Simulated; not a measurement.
# C4Mg3N3B, PBE: a self-consistent calculation at fixed positions

Program: an electronic-structure code (development build), plane waves with its own PAW datasets. The cell is a stack of two films. It was generated, and needn't be a real material.

## Input

Lengths are in Å, energies in eV and positions fractional. Keys for the starting density, mixing and convergence are left out.

```yaml
crystal:
  lattice:
    - [2.773741, -0.015372, 0.017274]
    - [-0.598686, -3.546393, 0.007157]
    - [0.063422, -0.031419, 10.133419]
  atoms:
    - { symbol: C, position: [0.498161, 0.412892, 0.038991] }
    - { symbol: C, position: [0.235055, 0.839094, 0.144849] }
    - { symbol: C, position: [0.691199, 0.743428, 0.062529] }
    - { symbol: C, position: [0.401921, 0.22373, 0.17869] }
    - { symbol: Mg, position: [0.097602, 0.141949, 0.85267] }
    - { symbol: Mg, position: [0.603969, 0.633141, 0.345881] }
    - { symbol: Mg, position: [0.603376, 0.684573, 0.662492] }
    - { symbol: "N", position: [0.610992, 0.651308, 0.852264] }
    - { symbol: "N", position: [0.068924, 0.16878, 0.381794] }
    - { symbol: "N", position: [0.106363, 0.146659, 0.617908] }
    - { symbol: B, position: [0.066963, 0.178836, 0.498958] }
kpoints:
  mp_grid: { grid: [7, 5, 2], shift: [0.5, 0.0, 0.5] }
magnetization:
  spin_polarized: false
scf:
  occupations: { method: gaussian, width: 0.0139 }
  lower_state_search: "off"
hamiltonian:
  pseudopotentials: { kind: paw }
  xc: pbe
basis:
  ecutwfc: 420
```

## Result

- Free energy: -8072.2656 eV per cell, -733.8423 eV per atom (its zero depends on the PAW datasets)
- Energy extrapolated to zero smearing: -8072.2652 eV per cell
- Valence electrons: 64
- k-points at the start of the run: 35
- Spin: not polarised

Electrons near each atom are the smooth valence density's integral over a sphere (radii in Å: C 1.06, Mg 1.40, N 1.02, B 1.15). The spheres may overlap, only waves up to 11 Å⁻¹ are summed, and the values aren't ionic charges.

| Atom | Electrons |
|---|---|
| C 1 | 4.49 |
| C 2 | 4.26 |
| C 3 | 4.54 |
| C 4 | 4.07 |
| Mg 5 | 9.42 |
| Mg 6 | 9.35 |
| Mg 7 | 9.64 |
| N 8 | 4.80 |
| N 9 | 5.38 |
| N 10 | 5.36 |
| B 11 | 5.63 |

Long-wave Fourier components of the smooth valence density, as its integral over the cell times exp(-iG·r), in electrons:

| h k l | d, Å | Re | Im |
|---|---|---|---|
| 0 0 1 | 10.133 | -0.46 | 2.97 |
| 0 0 2 | 5.066 | -5.38 | 3.34 |
| 0 1 0 | 3.550 | -1.14 | 2.49 |
| 0 0 3 | 3.378 | 5.29 | -1.69 |
| 0 1 1 | 3.356 | 1.54 | 2.16 |
| 0 1 -1 | 3.344 | 0.12 | -3.93 |
| 0 1 2 | 2.916 | 5.98 | -4.87 |
| 0 1 -2 | 2.899 | -3.76 | -4.05 |
| 1 0 0 | 2.737 | -5.35 | 1.15 |
| 1 0 1 | 2.652 | -0.46 | 1.44 |
| 1 0 -1 | 2.634 | -0.36 | -6.84 |
| 0 0 4 | 2.533 | -22.7 | -4.92 |
| 0 1 3 | 2.454 | -6.33 | 14.0 |
| 0 1 -3 | 2.439 | -13.2 | 8.42 |

This state isn't known to be the ground state.
